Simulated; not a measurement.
# NdCa11S12, LDA +U: a self-consistent calculation at fixed positions

Program: an electronic-structure code (development build), plane waves with its own PAW datasets. The cell is a crystal's, with a point defect. It was generated, and needn't be a real material.

## Input

Lengths are in Å, energies in eV and positions fractional. Keys for the starting density, mixing and convergence are left out.

```yaml
crystal:
  lattice:
    - [0.0, 5.70976885, 5.70976885]
    - [5.70976885, 0.0, 5.70976885]
    - [8.56465328, 8.56465328, 0.0]
  atoms:
    - { symbol: Nd, position: [0.0, 0.0, 0.0], spin: 3.0 }
    - { symbol: Ca, position: [0.0, 0.0, 0.333333333] }
    - { symbol: Ca, position: [0.0, 0.0, 0.666666667] }
    - { symbol: Ca, position: [0.0, 0.5, 0.0] }
    - { symbol: Ca, position: [0.0, 0.5, 0.333333333] }
    - { symbol: Ca, position: [0.0, 0.5, 0.666666667] }
    - { symbol: Ca, position: [0.5, 0.0, 0.0] }
    - { symbol: Ca, position: [0.5, 0.0, 0.333333333] }
    - { symbol: Ca, position: [0.5, 0.0, 0.666666667] }
    - { symbol: Ca, position: [0.5, 0.5, 0.0] }
    - { symbol: Ca, position: [0.5, 0.5, 0.333333333] }
    - { symbol: Ca, position: [0.5, 0.5, 0.666666667] }
    - { symbol: S, position: [0.25, 0.25, 0.166666667] }
    - { symbol: S, position: [0.25, 0.25, 0.5] }
    - { symbol: S, position: [0.254775151, 0.254775151, 0.830149899] }
    - { symbol: S, position: [0.254775151, 0.745224849, 0.169850101] }
    - { symbol: S, position: [0.25, 0.75, 0.5] }
    - { symbol: S, position: [0.254775151, 0.745224849, 0.830149899] }
    - { symbol: S, position: [0.745224849, 0.254775151, 0.169850101] }
    - { symbol: S, position: [0.75, 0.25, 0.5] }
    - { symbol: S, position: [0.745224849, 0.254775151, 0.830149899] }
    - { symbol: S, position: [0.745224849, 0.745224849, 0.169850101] }
    - { symbol: S, position: [0.75, 0.75, 0.5] }
    - { symbol: S, position: [0.75, 0.75, 0.833333333] }
kpoints:
  mp_grid: { grid: [3, 3, 2], shift: [0.5, 0.5, 0.0] }
magnetization:
  spin_polarized: true
scf:
  occupations: { method: fermi_dirac }
hamiltonian:
  pseudopotentials: { kind: paw }
  xc: lda
  hubbard:
    projectors: all-electron-ortho-atomic
    sites: [{ species: Nd, l: f, u_eff: 6.52 }]
basis:
  ecutwfc: 420
total_charge: 1
```

## Result

- Free energy: -37137.4914 eV per cell, -1547.3955 eV per atom (its zero depends on the PAW datasets)
- Energy extrapolated to zero smearing: -37137.4914 eV per cell
- Valence electrons: 195
- k-points at the start of the run: 8
- Spin: collinear
- Total spin moment of the cell: about 3.0 μB

Electrons near each atom are the smooth valence density's integral over a sphere (radii in Å: Nd 1.40, Ca 1.40, S 1.32). The spheres may overlap, only waves up to 11 Å⁻¹ are summed, and the values aren't ionic charges. The spin moments are the program's own, from other spheres that don't overlap.

| Atom | Electrons | Spin moment, μB |
|---|---|---|
| Nd 1 | 11.34 | 3.00 |
| Ca 2 | 8.46 | 0.00 |
| Ca 3 | 8.46 | 0.00 |
| Ca 4 | 8.46 | 0.00 |
| Ca 5 | 8.46 | 0.00 |
| Ca 6 | 8.46 | 0.00 |
| Ca 7 | 8.46 | 0.00 |
| Ca 8 | 8.46 | 0.00 |
| Ca 9 | 8.46 | 0.00 |
| Ca 10 | 8.46 | 0.00 |
| Ca 11 | 8.48 | 0.00 |
| Ca 12 | 8.48 | 0.00 |
| S 13 | 5.34 | 0.00 |
| S 14 | 5.33 | 0.00 |
| S 15 | 5.35 | -0.01 |
| S 16 | 5.35 | -0.01 |
| S 17 | 5.33 | 0.00 |
| S 18 | 5.35 | -0.01 |
| S 19 | 5.35 | -0.01 |
| S 20 | 5.33 | 0.00 |
| S 21 | 5.35 | -0.01 |
| S 22 | 5.35 | -0.01 |
| S 23 | 5.33 | 0.00 |
| S 24 | 5.34 | 0.00 |

Eigenvalues of the Hubbard occupation matrices (spin up; spin down):

- Nd 1 4f: 0.00 0.02 0.02 0.02 1.00 1.00 1.00; 0.00 0.00 0.00 0.00 0.01 0.01 0.01

Long-wave Fourier components of the smooth valence density, as its integral over the cell times exp(-iG·r), in electrons:

| h k l | d, Å | Re | Im |
|---|---|---|---|
| 0 0 1 | 9.890 | 2.78 | 0.00 |
| 1 1 1 | 6.993 | 2.28 | 0.00 |
| 0 1 1 | 6.593 | 2.53 | 0.00 |
| 1 0 1 | 6.593 | 2.53 | 0.00 |
| 0 1 0 | 6.593 | 2.02 | 0.00 |
| 1 0 0 | 6.593 | 2.02 | 0.00 |
| 1 1 2 | 5.710 | 1.88 | 0.00 |
| 1 1 0 | 5.710 | 2.61 | 0.00 |
| 0 0 2 | 4.945 | 1.60 | 0.00 |
| 0 1 2 | 4.797 | 2.44 | 0.00 |
| 1 0 2 | 4.797 | 2.44 | 0.00 |
| 0 1 -1 | 4.797 | 1.87 | 0.00 |
| 1 0 -1 | 4.797 | 1.87 | 0.00 |
| 1 1 3 | 4.037 | 1.89 | 0.00 |

This state isn't known to be the ground state. An open f shell has many self-consistent states, and a run often ends in a higher one.
